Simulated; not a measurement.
# Na4Ge4Au4, a composed functional: a self-consistent calculation at fixed positions

Program: an electronic-structure code (development build), plane waves with its own PAW datasets. The cell is disordered. It was generated, and needn't be a real material.

## Input

Lengths are in Å, energies in eV and positions fractional. Keys for the starting density, mixing and convergence are left out.

```yaml
crystal:
  lattice:
    - [6.480282, -0.188144, 0.616025]
    - [0.102002, 5.931932, 0.806569]
    - [-1.028552, 0.292567, 6.501143]
  atoms:
    - { symbol: Na, position: [0.583993, 0.939812, 0.843325] }
    - { symbol: Na, position: [0.869581, 0.254548, 0.557889] }
    - { symbol: Na, position: [0.626724, 0.489621, 0.157836] }
    - { symbol: Na, position: [0.0154, 0.709633, 0.962999] }
    - { symbol: Ge, position: [0.313999, 0.749227, 0.282031] }
    - { symbol: Ge, position: [0.591256, 0.613094, 0.562636] }
    - { symbol: Ge, position: [0.274354, 0.413014, 0.700458] }
    - { symbol: Ge, position: [0.906111, 0.226891, 0.988714] }
    - { symbol: Au, position: [0.301096, 0.172543, 0.090796] }
    - { symbol: Au, position: [0.988449, 0.729356, 0.49947] }
    - { symbol: Au, position: [0.270877, 0.064704, 0.507143] }
    - { symbol: Au, position: [0.679357, 0.983767, 0.272219] }
kpoints:
  mp_grid: { grid: [3, 3, 3], shift: [0.0, 0.5, 0.5] }
magnetization:
  spin_polarized: false
scf:
  occupations: { method: fermi_dirac, width: 0.0335 }
  lower_state_search: "off"
hamiltonian:
  pseudopotentials: { kind: paw }
  xc: { exchange: rpw86, correlation: vwn5 }
basis:
  ecutwfc: 420
```

## Result

- Free energy: -76770.4211 eV per cell, -6397.5351 eV per atom (its zero depends on the PAW datasets)
- Energy extrapolated to zero smearing: -76770.4135 eV per cell
- Valence electrons: 168
- k-points at the start of the run: 14
- Spin: not polarised

Electrons near each atom are the smooth valence density's integral over a sphere (radii in Å: Na 1.40, Ge 1.40, Au 1.40). The spheres may overlap, only waves up to 11 Å⁻¹ are summed, and the values aren't ionic charges.

| Atom | Electrons |
|---|---|
| Na 1 | 8.36 |
| Na 2 | 8.42 |
| Na 3 | 8.39 |
| Na 4 | 8.31 |
| Ge 5 | 13.07 |
| Ge 6 | 13.04 |
| Ge 7 | 12.90 |
| Ge 8 | 12.88 |
| Au 9 | 17.94 |
| Au 10 | 17.93 |
| Au 11 | 17.95 |
| Au 12 | 17.95 |

Long-wave Fourier components of the smooth valence density, as its integral over the cell times exp(-iG·r), in electrons:

| h k l | d, Å | Re | Im |
|---|---|---|---|
| 1 0 0 | 6.499 | -3.96 | -11.5 |
| 0 0 1 | 6.474 | -18.2 | -15.1 |
| 0 1 0 | 5.895 | 16.2 | 0.77 |
| 0 1 1 | 4.796 | 10.9 | -44.3 |
| 1 0 -1 | 4.742 | -3.94 | -5.94 |
| 1 0 1 | 4.446 | 3.44 | 16.5 |
| 1 1 0 | 4.393 | -13.7 | -3.03 |
| 1 -1 0 | 4.340 | 3.80 | -2.60 |
| 0 1 -1 | 4.023 | -4.72 | -4.71 |
| 1 -1 -1 | 3.930 | -0.22 | 1.51 |
| 1 1 1 | 3.791 | -6.37 | -2.95 |
| 1 1 -1 | 3.497 | -0.96 | 10.7 |
| 1 -1 1 | 3.349 | -12.4 | 19.0 |
| 2 0 0 | 3.249 | -16.8 | 6.10 |

This state isn't known to be the ground state.
